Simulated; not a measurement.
# F8, r2SCAN: a self-consistent calculation at fixed positions

Program: an electronic-structure code (development build), plane waves with its own PAW datasets. The cell is strained, with displaced atoms. It was generated, and needn't be a real material.

## Input

Lengths are in Å, energies in eV and positions fractional. Keys for the starting density, mixing and convergence are left out.

```yaml
crystal:
  lattice:
    - [6.812654, -0.005975, -0.006512]
    - [-0.005975, 6.814534, 0.005639]
    - [-0.006512, 0.005639, 6.822811]
  atoms:
    - { symbol: F, position: [0.999856, 0.966569, 0.923541] }
    - { symbol: F, position: [0.451314, 0.491105, 0.486006] }
    - { symbol: F, position: [0.251022, 0.529788, 0.006785] }
    - { symbol: F, position: [0.017556, 0.80146, 0.521603] }
    - { symbol: F, position: [0.694159, 0.44636, 0.021859] }
    - { symbol: F, position: [0.025346, 0.255461, 0.535334] }
    - { symbol: F, position: [0.480837, 0.976481, 0.789054] }
    - { symbol: F, position: [0.476508, 0.011698, 0.222749] }
kpoints:
  mp_grid: { grid: [3, 3, 3], shift: [0.0, 0.0, 0.5] }
magnetization:
  spin_polarized: false
scf:
  occupations: { method: fermi_dirac, width: 0.1007 }
  lower_state_search: "off"
hamiltonian:
  pseudopotentials: { kind: paw }
  xc: r2scan
basis:
  ecutwfc: 500
```

## Result

- Free energy: -6439.7174 eV per cell, -804.9647 eV per atom (its zero depends on the PAW datasets)
- Energy extrapolated to zero smearing: -6438.7896 eV per cell
- Valence electrons: 56
- k-points at the start of the run: 14
- Spin: not polarised

Electrons near each atom are the smooth valence density's integral over a sphere (radii in Å: F 0.96). The spheres may overlap, only waves up to 11 Å⁻¹ are summed, and the values aren't ionic charges.

| Atom | Electrons |
|---|---|
| F 1 | 6.25 |
| F 2 | 6.25 |
| F 3 | 6.25 |
| F 4 | 6.25 |
| F 5 | 6.25 |
| F 6 | 6.25 |
| F 7 | 6.25 |
| F 8 | 6.25 |

Long-wave Fourier components of the smooth valence density, as its integral over the cell times exp(-iG·r), in electrons:

| h k l | d, Å | Re | Im |
|---|---|---|---|
| 0 0 1 | 6.823 | 2.17 | 3.54 |
| 0 1 0 | 6.814 | 2.14 | 0.20 |
| 1 0 0 | 6.813 | -2.02 | -5.93 |
| 0 1 1 | 4.825 | -1.17 | 5.50 |
| 1 0 -1 | 4.825 | -5.93 | -3.22 |
| 1 -1 0 | 4.822 | 0.90 | -0.96 |
| 0 1 -1 | 4.817 | 2.10 | -3.52 |
| 1 0 1 | 4.816 | -4.92 | 8.73 |
| 1 1 0 | 4.814 | 6.29 | 2.24 |
| 1 -1 -1 | 3.943 | -4.13 | -5.25 |
| 1 1 -1 | 3.934 | -0.15 | -1.81 |
| 1 -1 1 | 3.933 | -7.73 | -0.28 |
| 1 1 1 | 3.933 | 1.59 | 2.16 |
| 0 0 2 | 3.411 | 19.9 | 0.43 |

This state isn't known to be the ground state.
